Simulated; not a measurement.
# Y8Pt4, r2SCAN: a self-consistent calculation at fixed positions

Program: an electronic-structure code (development build), plane waves with its own PAW datasets. The cell is a known structure type with other elements put in, then strained and with its atoms displaced. It was generated, and needn't be a real material.

## Input

Lengths are in Å, energies in eV and positions fractional. Keys for the starting density, mixing and convergence are left out.

```yaml
crystal:
  lattice:
    - [7.186857, -0.065372, -0.122585]
    - [-0.044537, 4.887237, 0.029185]
    - [-0.152599, 0.053327, 8.956782]
  atoms:
    - { symbol: "Y", position: [0.004562, 0.244474, 0.681904] }
    - { symbol: "Y", position: [0.521504, 0.76761, 0.173691] }
    - { symbol: "Y", position: [0.468827, 0.254981, 0.845054] }
    - { symbol: "Y", position: [0.034611, 0.699827, 0.332011] }
    - { symbol: "Y", position: [0.838625, 0.258076, 0.060252] }
    - { symbol: "Y", position: [0.658719, 0.767029, 0.569944] }
    - { symbol: "Y", position: [0.338566, 0.183204, 0.446368] }
    - { symbol: "Y", position: [0.155217, 0.725881, 0.932297] }
    - { symbol: Pt, position: [0.25001, 0.255522, 0.09297] }
    - { symbol: Pt, position: [0.272262, 0.739614, 0.601196] }
    - { symbol: Pt, position: [0.768873, 0.268729, 0.377997] }
    - { symbol: Pt, position: [0.771091, 0.785826, 0.905933] }
kpoints:
  mp_grid: { grid: [3, 4, 2], shift: [0.5, 0.0, 0.0] }
magnetization:
  spin_polarized: false
scf:
  occupations: { method: fermi_dirac, width: 0.0217 }
  lower_state_search: "off"
hamiltonian:
  pseudopotentials: { kind: paw }
  xc: r2scan
basis:
  ecutwfc: 500
```

## Result

- Free energy: -81035.3742 eV per cell, -6752.9479 eV per atom (its zero depends on the PAW datasets)
- Energy extrapolated to zero smearing: -81035.3683 eV per cell
- Valence electrons: 160
- k-points at the start of the run: 14
- Spin: not polarised

Electrons near each atom are the smooth valence density's integral over a sphere (radii in Å: Y 1.40, Pt 1.40). The spheres may overlap, only waves up to 11 Å⁻¹ are summed, and the values aren't ionic charges.

| Atom | Electrons |
|---|---|
| Y 1 | 8.76 |
| Y 2 | 8.75 |
| Y 3 | 8.82 |
| Y 4 | 8.80 |
| Y 5 | 8.97 |
| Y 6 | 8.85 |
| Y 7 | 8.96 |
| Y 8 | 8.98 |
| Pt 9 | 17.02 |
| Pt 10 | 17.08 |
| Pt 11 | 16.94 |
| Pt 12 | 17.03 |

Long-wave Fourier components of the smooth valence density, as its integral over the cell times exp(-iG·r), in electrons:

| h k l | d, Å | Re | Im |
|---|---|---|---|
| 0 0 1 | 8.952 | 3.46 | -0.45 |
| 1 0 0 | 7.183 | 2.06 | -2.85 |
| 1 0 -1 | 5.698 | -0.95 | 2.86 |
| 1 0 1 | 5.512 | 6.78 | 1.85 |
| 0 1 0 | 4.886 | 1.01 | -0.20 |
| 0 0 2 | 4.476 | 21.2 | 1.76 |
| 0 1 1 | 4.310 | -18.8 | -0.19 |
| 0 1 -1 | 4.269 | 19.9 | -6.15 |
| 1 -1 0 | 4.074 | -4.26 | 4.62 |
| 1 1 0 | 4.007 | -5.22 | -0.29 |
| 1 0 -2 | 3.858 | 29.8 | -9.05 |
| 1 -1 -1 | 3.749 | 27.8 | -5.91 |
| 1 0 2 | 3.742 | -31.9 | 2.60 |
| 1 1 -1 | 3.670 | -15.9 | 9.64 |

This state isn't known to be the ground state.
